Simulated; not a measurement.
# Cu4CdB, PBE: a self-consistent calculation at fixed positions

Program: an electronic-structure code (development build), plane waves with its own PAW datasets. The cell is a known structure type with other elements put in, then strained and with its atoms displaced. It was generated, and needn't be a real material.

## Input

Lengths are in Å, energies in eV and positions fractional. Keys for the starting density, mixing and convergence are left out.

```yaml
crystal:
  lattice:
    - [-0.000246, 3.361394, 3.392954]
    - [3.199811, 0.050952, 3.341755]
    - [3.291629, 3.402014, -0.040866]
  atoms:
    - { symbol: Cu, position: [0.449357, 0.329226, 0.361666] }
    - { symbol: Cu, position: [0.882332, 0.374353, 0.358843] }
    - { symbol: Cu, position: [0.334833, 0.359206, 0.959474] }
    - { symbol: Cu, position: [0.324343, 0.904508, 0.402322] }
    - { symbol: Cd, position: [0.966412, 0.988159, 0.006699] }
    - { symbol: B, position: [0.707308, 0.793937, 0.691653] }
kpoints:
  mp_grid: { grid: [5, 5, 5], shift: [0.0, 0.0, 0.5] }
magnetization:
  spin_polarized: false
scf:
  occupations: { method: fermi_dirac }
  lower_state_search: "off"
hamiltonian:
  pseudopotentials: { kind: paw }
  xc: pbe
basis:
  ecutwfc: 420
```

## Result

- Free energy: -34905.1855 eV per cell, -5817.5309 eV per atom (its zero depends on the PAW datasets)
- Energy extrapolated to zero smearing: -34905.1430 eV per cell
- Valence electrons: 99
- k-points at the start of the run: 63
- Spin: not polarised

Electrons near each atom are the smooth valence density's integral over a sphere (radii in Å: Cu 1.40, Cd 1.40, B 1.15). The spheres may overlap, only waves up to 11 Å⁻¹ are summed, and the values aren't ionic charges.

| Atom | Electrons |
|---|---|
| Cu 1 | 19.24 |
| Cu 2 | 19.42 |
| Cu 3 | 19.39 |
| Cu 4 | 19.26 |
| Cd 5 | 19.00 |
| B 6 | 2.22 |

Long-wave Fourier components of the smooth valence density, as its integral over the cell times exp(-iG·r), in electrons:

| h k l | d, Å | Re | Im |
|---|---|---|---|
| 0 0 1 | 3.911 | -3.21 | -29.0 |
| 1 1 1 | 3.846 | -6.15 | 25.2 |
| 1 0 0 | 3.846 | -4.06 | -17.3 |
| 0 1 0 | 3.767 | 0.00 | -25.8 |
| 1 1 0 | 3.387 | 11.2 | 3.05 |
| 1 0 1 | 3.355 | 13.1 | 0.86 |
| 0 1 1 | 3.244 | -6.04 | 1.54 |
| 2 1 1 | 2.388 | 12.1 | 16.5 |
| 0 1 -1 | 2.379 | 13.8 | -5.15 |
| 1 0 -1 | 2.376 | 12.0 | -5.14 |
| 1 1 2 | 2.365 | 14.1 | 10.6 |
| 1 2 1 | 2.311 | 11.4 | 3.65 |
| 1 -1 0 | 2.300 | 9.24 | -10.3 |
| 1 1 -1 | 2.052 | 12.6 | 26.4 |

This state isn't known to be the ground state.
